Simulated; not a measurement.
# Ag2In4, PBE: a self-consistent calculation at fixed positions

Program: an electronic-structure code (development build), plane waves with its own PAW datasets. The cell is a crystal's, with a point defect. It was generated, and needn't be a real material.

## Input

Lengths are in Å, energies in eV and positions fractional. Keys for the starting density, mixing and convergence are left out.

```yaml
crystal:
  lattice:
    - [-3.485688, 3.433219, 2.824059]
    - [3.468942, -3.464465, 2.841812]
    - [3.474708, 3.453485, -2.862315]
  atoms:
    - { symbol: Ag, position: [0.692838, 0.17037, 0.888853] }
    - { symbol: In, position: [0.203805, 0.381153, 0.579898] }
    - { symbol: In, position: [0.386393, 0.866363, 0.227093] }
    - { symbol: In, position: [0.841513, 0.674494, 0.449102] }
    - { symbol: Ag, position: [0.291545, 0.266727, 0.958002] }
    - { symbol: In, position: [0.713458, 0.758748, 0.009011] }
kpoints:
  mp_grid: { grid: [4, 4, 4], shift: [0.5, 0.5, 0.5] }
magnetization:
  spin_polarized: false
scf:
  occupations: { method: fermi_dirac }
  lower_state_search: "off"
hamiltonian:
  pseudopotentials: { kind: paw }
  xc: pbe
basis:
  ecutwfc: 420
```

## Result

- Free energy: -37569.6520 eV per cell, -6261.6087 eV per atom (its zero depends on the PAW datasets)
- Energy extrapolated to zero smearing: -37569.6204 eV per cell
- Valence electrons: 90
- k-points at the start of the run: 32
- Spin: not polarised

Electrons near each atom are the smooth valence density's integral over a sphere (radii in Å: Ag 1.40, In 1.40). The spheres may overlap, only waves up to 11 Å⁻¹ are summed, and the values aren't ionic charges.

| Atom | Electrons |
|---|---|
| Ag 1 | 18.04 |
| In 2 | 11.62 |
| In 3 | 11.42 |
| In 4 | 11.48 |
| Ag 5 | 18.35 |
| In 6 | 11.85 |

Long-wave Fourier components of the smooth valence density, as its integral over the cell times exp(-iG·r), in electrons:

| h k l | d, Å | Re | Im |
|---|---|---|---|
| 1 -1 0 | 4.897 | 9.25 | 4.27 |
| 0 0 1 | 4.882 | 20.8 | 5.50 |
| 1 0 -1 | 4.402 | -14.7 | 3.16 |
| 0 1 -1 | 4.399 | -10.3 | -12.7 |
| 0 1 0 | 4.377 | 1.25 | -9.89 |
| 1 0 0 | 4.351 | -10.9 | 1.54 |
| 1 -1 -1 | 3.472 | 7.80 | -0.79 |
| 1 -1 1 | 3.443 | -3.10 | 5.31 |
| 1 1 -1 | 2.833 | 15.9 | 3.17 |
| 1 0 -2 | 2.729 | 18.8 | 7.63 |
| 2 -1 -1 | 2.723 | -32.4 | -7.20 |
| 1 -2 0 | 2.722 | -21.3 | -1.33 |
| 0 1 -2 | 2.721 | -19.9 | -13.4 |
| 1 -2 1 | 2.720 | 18.2 | -0.66 |

This state isn't known to be the ground state.
